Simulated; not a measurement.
# Au8Nb4Cs2, a composed functional: a self-consistent calculation at fixed positions

Program: an electronic-structure code (development build), plane waves with its own PAW datasets. The cell is a known structure type with other elements put in, at an estimated volume. It was generated, and needn't be a real material.

## Input

Lengths are in Å, energies in eV and positions fractional. Keys for the starting density, mixing and convergence are left out.

```yaml
crystal:
  lattice:
    - [-4.25085604, 4.25085604, 3.98078955]
    - [4.25085604, -4.25085604, 3.98078955]
    - [4.25085604, 4.25085604, -3.98078955]
  atoms:
    - { symbol: Au, position: [0.98644, 0.48644, 0.80394] }
    - { symbol: Au, position: [0.48644, 0.6825, 0.5] }
    - { symbol: Au, position: [0.6825, 0.1825, 0.19606] }
    - { symbol: Au, position: [0.1825, 0.98644, 0.5] }
    - { symbol: Au, position: [0.51356, 0.3175, 0.5] }
    - { symbol: Au, position: [0.01356, 0.51356, 0.19606] }
    - { symbol: Au, position: [0.8175, 0.01356, 0.5] }
    - { symbol: Au, position: [0.3175, 0.8175, 0.80394] }
    - { symbol: Nb, position: [0.641, 0.141, 0.782] }
    - { symbol: Nb, position: [0.141, 0.359, 0.5] }
    - { symbol: Nb, position: [0.359, 0.859, 0.218] }
    - { symbol: Nb, position: [0.859, 0.641, 0.5] }
    - { symbol: Cs, position: [0.25, 0.25, 0.0] }
    - { symbol: Cs, position: [0.75, 0.75, 0.0] }
kpoints:
  mp_grid: { grid: [3, 3, 3], shift: [0.5, 0.5, 0.5] }
magnetization:
  spin_polarized: false
scf:
  occupations: { method: fermi_dirac }
  lower_state_search: "off"
hamiltonian:
  pseudopotentials: { kind: paw }
  xc:
    exchange: { pbe: { weight: 1.0, kappa: 1.13, mu: 0.1328 } }
    correlation: { pbe: { weight: 1.0, beta: 0.0712 } }
basis:
  ecutwfc: 420
```

## Result

- Free energy: -133203.8406 eV per cell, -9514.5600 eV per atom (its zero depends on the PAW datasets)
- Energy extrapolated to zero smearing: -133203.6458 eV per cell
- Valence electrons: 222
- k-points at the start of the run: 6
- Spin: not polarised

Electrons near each atom are the smooth valence density's integral over a sphere (radii in Å: Au 1.40, Nb 1.40, Cs 1.40). The spheres may overlap, only waves up to 11 Å⁻¹ are summed, and the values aren't ionic charges.

| Atom | Electrons |
|---|---|
| Au 1 | 18.10 |
| Au 2 | 18.10 |
| Au 3 | 18.10 |
| Au 4 | 18.10 |
| Au 5 | 18.10 |
| Au 6 | 18.10 |
| Au 7 | 18.10 |
| Au 8 | 18.10 |
| Nb 9 | 11.30 |
| Nb 10 | 11.30 |
| Nb 11 | 11.30 |
| Nb 12 | 11.30 |
| Cs 13 | 6.76 |
| Cs 14 | 6.76 |

Long-wave Fourier components of the smooth valence density, as its integral over the cell times exp(-iG·r), in electrons:

| h k l | d, Å | Re | Im |
|---|---|---|---|
| 0 0 1 | 6.012 | -48.6 | 0.00 |
| 1 -1 0 | 6.012 | -48.6 | 0.00 |
| 1 -1 1 | 4.251 | -36.5 | 0.00 |
| 1 -1 -1 | 4.251 | -36.5 | 0.00 |
| 1 1 -1 | 3.981 | -30.5 | 0.00 |
| 2 -1 0 | 3.431 | -17.1 | 0.00 |
| 0 1 1 | 3.431 | -17.1 | 0.00 |
| 0 1 -2 | 3.431 | 17.1 | 0.00 |
| 1 0 1 | 3.431 | 17.1 | 0.00 |
| 1 0 -2 | 3.431 | -17.1 | 0.00 |
| 1 -2 0 | 3.431 | 17.1 | 0.00 |
| 1 -2 1 | 3.431 | -17.1 | 0.00 |
| 2 -1 -1 | 3.431 | 17.1 | 0.00 |
| 0 2 -1 | 3.319 | -2.83 | 0.00 |

This state isn't known to be the ground state.
